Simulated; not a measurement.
# Br3NLi6, PBE: a self-consistent calculation at fixed positions

Program: an electronic-structure code (development build), plane waves with its own PAW datasets. The cell is strained, with displaced atoms. It was generated, and needn't be a real material.

## Input

Lengths are in Å, energies in eV and positions fractional. Keys for the starting density, mixing and convergence are left out.

```yaml
crystal:
  lattice:
    - [-0.02241, 4.394165, 4.406587]
    - [4.485346, 0.008654, 4.375523]
    - [4.527323, 4.405079, -0.033324]
  atoms:
    - { symbol: Br, position: [0.990259, 0.983132, 0.037334] }
    - { symbol: Br, position: [0.759017, 0.762329, 0.720713] }
    - { symbol: Br, position: [0.240959, 0.225963, 0.256128] }
    - { symbol: "N", position: [0.500793, 0.492315, 0.52525] }
    - { symbol: Li, position: [0.31864, 0.674196, 0.321246] }
    - { symbol: Li, position: [0.311634, 0.711126, 0.66964] }
    - { symbol: Li, position: [0.690567, 0.334786, 0.688745] }
    - { symbol: Li, position: [0.675382, 0.325825, 0.287875] }
    - { symbol: Li, position: [0.309694, 0.302722, 0.6836] }
    - { symbol: Li, position: [0.692611, 0.704244, 0.291767] }
kpoints:
  mp_grid: { grid: [4, 4, 4], shift: [0.0, 0.0, 0.5] }
magnetization:
  spin_polarized: false
scf:
  occupations: { method: fermi_dirac }
  lower_state_search: "off"
hamiltonian:
  pseudopotentials: { kind: paw }
  xc: pbe
basis:
  ecutwfc: 420
```

## Result

- Free energy: -9970.3251 eV per cell, -997.0325 eV per atom (its zero depends on the PAW datasets)
- Energy extrapolated to zero smearing: -9970.3251 eV per cell
- Valence electrons: 44
- k-points at the start of the run: 32
- Spin: not polarised

Electrons near each atom are the smooth valence density's integral over a sphere (radii in Å: Br 1.40, N 1.02, Li 1.40). The spheres may overlap, only waves up to 11 Å⁻¹ are summed, and the values aren't ionic charges.

| Atom | Electrons |
|---|---|
| Br 1 | 6.13 |
| Br 2 | 6.07 |
| Br 3 | 6.07 |
| N 4 | 5.16 |
| Li 5 | 3.58 |
| Li 6 | 3.63 |
| Li 7 | 3.97 |
| Li 8 | 3.12 |
| Li 9 | 3.51 |
| Li 10 | 3.31 |

Long-wave Fourier components of the smooth valence density, as its integral over the cell times exp(-iG·r), in electrons:

| h k l | d, Å | Re | Im |
|---|---|---|---|
| 0 0 1 | 5.159 | -6.09 | -0.83 |
| 1 0 0 | 5.142 | -4.53 | 0.34 |
| 1 1 1 | 5.108 | -4.69 | 0.13 |
| 0 1 0 | 5.095 | -3.80 | 0.66 |
| 0 1 1 | 4.517 | 5.49 | -2.30 |
| 1 1 0 | 4.407 | 5.40 | 0.17 |
| 1 0 1 | 4.395 | 5.63 | -1.02 |
| 1 0 -1 | 3.178 | 11.7 | 1.60 |
| 1 1 2 | 3.157 | 11.2 | -0.62 |
| 1 -1 0 | 3.143 | 12.2 | -0.93 |
| 1 2 1 | 3.132 | 10.9 | 0.43 |
| 0 1 -1 | 3.113 | 11.2 | 1.00 |
| 2 1 1 | 3.111 | 11.2 | 0.78 |
| 0 1 2 | 2.725 | 0.09 | 0.54 |

This state isn't known to be the ground state.
